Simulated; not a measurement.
# Ru2PrGe2, LDA with spin-orbit coupling: a self-consistent calculation at fixed positions

Program: an electronic-structure code (development build), plane waves with its own PAW datasets. The cell matches entry 1538019 of the Crystallography Open Database, at 1.042 times its volume per atom.

## Input

Lengths are in Å, energies in eV and positions fractional. Keys for the starting density, mixing and convergence are left out.

```yaml
crystal:
  lattice:
    - [-2.16128911, 2.16128911, 5.08103201]
    - [2.16128911, -2.16128911, 5.08103201]
    - [2.16128911, 2.16128911, -5.08103201]
  atoms:
    - { symbol: Ru, position: [0.75, 0.25, 0.5], spin: 2, spin_axis: [-0.3645, 0.3645, 0.8569] }
    - { symbol: Ru, position: [0.25, 0.75, 0.5], spin: 2, spin_axis: [-0.3645, 0.3645, 0.8569] }
    - { symbol: Pr, position: [0.0, 0.0, 0.0], spin: 2, spin_axis: [-0.3645, 0.3645, 0.8569] }
    - { symbol: Ge, position: [0.375, 0.375, 0.0] }
    - { symbol: Ge, position: [0.625, 0.625, 0.0] }
kpoints:
  mp_grid: { grid: [5, 5, 6], shift: [0.5, 0.5, 0.5] }
magnetization:
  noncollinear: true
  spin_orbit: true
scf:
  occupations: { method: fermi_dirac, width: 0.0109 }
hamiltonian:
  pseudopotentials: { kind: paw_fr }
  xc: lda
basis:
  ecutwfc: 420
```

## Result

- Free energy: -26712.2357 eV per cell, -5342.4471 eV per atom (its zero depends on the PAW datasets)
- Energy extrapolated to zero smearing: -26712.2332 eV per cell
- Valence electrons: 73
- k-points at the start of the run: 75
- Spin: spinor wavefunctions
- Total spin moment of the cell: about (0.0, 0.0, 1.9) μB

Electrons near each atom are the smooth valence density's integral over a sphere (radii in Å: Ru 1.40, Pr 1.40, Ge 1.40). The spheres may overlap, only waves up to 11 Å⁻¹ are summed, and the values aren't ionic charges. The spin moments are the program's own, under a smooth weight round each atom that overlaps its neighbours', so an atom can show some of a neighbour's spin and they needn't add up to the total.

| Atom | Electrons | Spin moment (x, y, z), μB |
|---|---|---|
| Ru 1 | 15.19 | 0.00, 0.00, -0.08 |
| Ru 2 | 15.19 | 0.00, 0.00, -0.08 |
| Pr 3 | 10.38 | 0.02, -0.01, 1.78 |
| Ge 4 | 13.33 | 0.00, 0.00, 0.00 |
| Ge 5 | 13.33 | 0.00, 0.00, 0.00 |

Long-wave Fourier components of the smooth valence density, as its integral over the cell times exp(-iG·r), in electrons:

| h k l | d, Å | Re | Im |
|---|---|---|---|
| 1 1 -1 | 5.081 | -17.3 | 0.00 |
| 0 1 0 | 3.978 | -7.94 | 0.00 |
| 0 1 -1 | 3.978 | -7.94 | 0.00 |
| 1 0 0 | 3.978 | -7.94 | 0.00 |
| 1 0 -1 | 3.978 | -7.94 | 0.00 |
| 0 0 1 | 3.057 | 5.64 | 0.00 |
| 1 -1 0 | 3.057 | 5.64 | 0.00 |
| 1 2 -2 | 2.666 | 17.4 | 0.00 |
| 1 2 -1 | 2.666 | 17.4 | 0.00 |
| 2 1 -2 | 2.666 | 17.4 | 0.00 |
| 2 1 -1 | 2.666 | 17.4 | 0.00 |
| 0 2 -1 | 2.619 | 21.3 | 0.00 |
| 1 1 0 | 2.619 | 21.3 | 0.00 |
| 1 1 -2 | 2.619 | 21.3 | 0.00 |

This state isn't known to be the ground state. An open f shell has many self-consistent states, and a run often ends in a higher one.
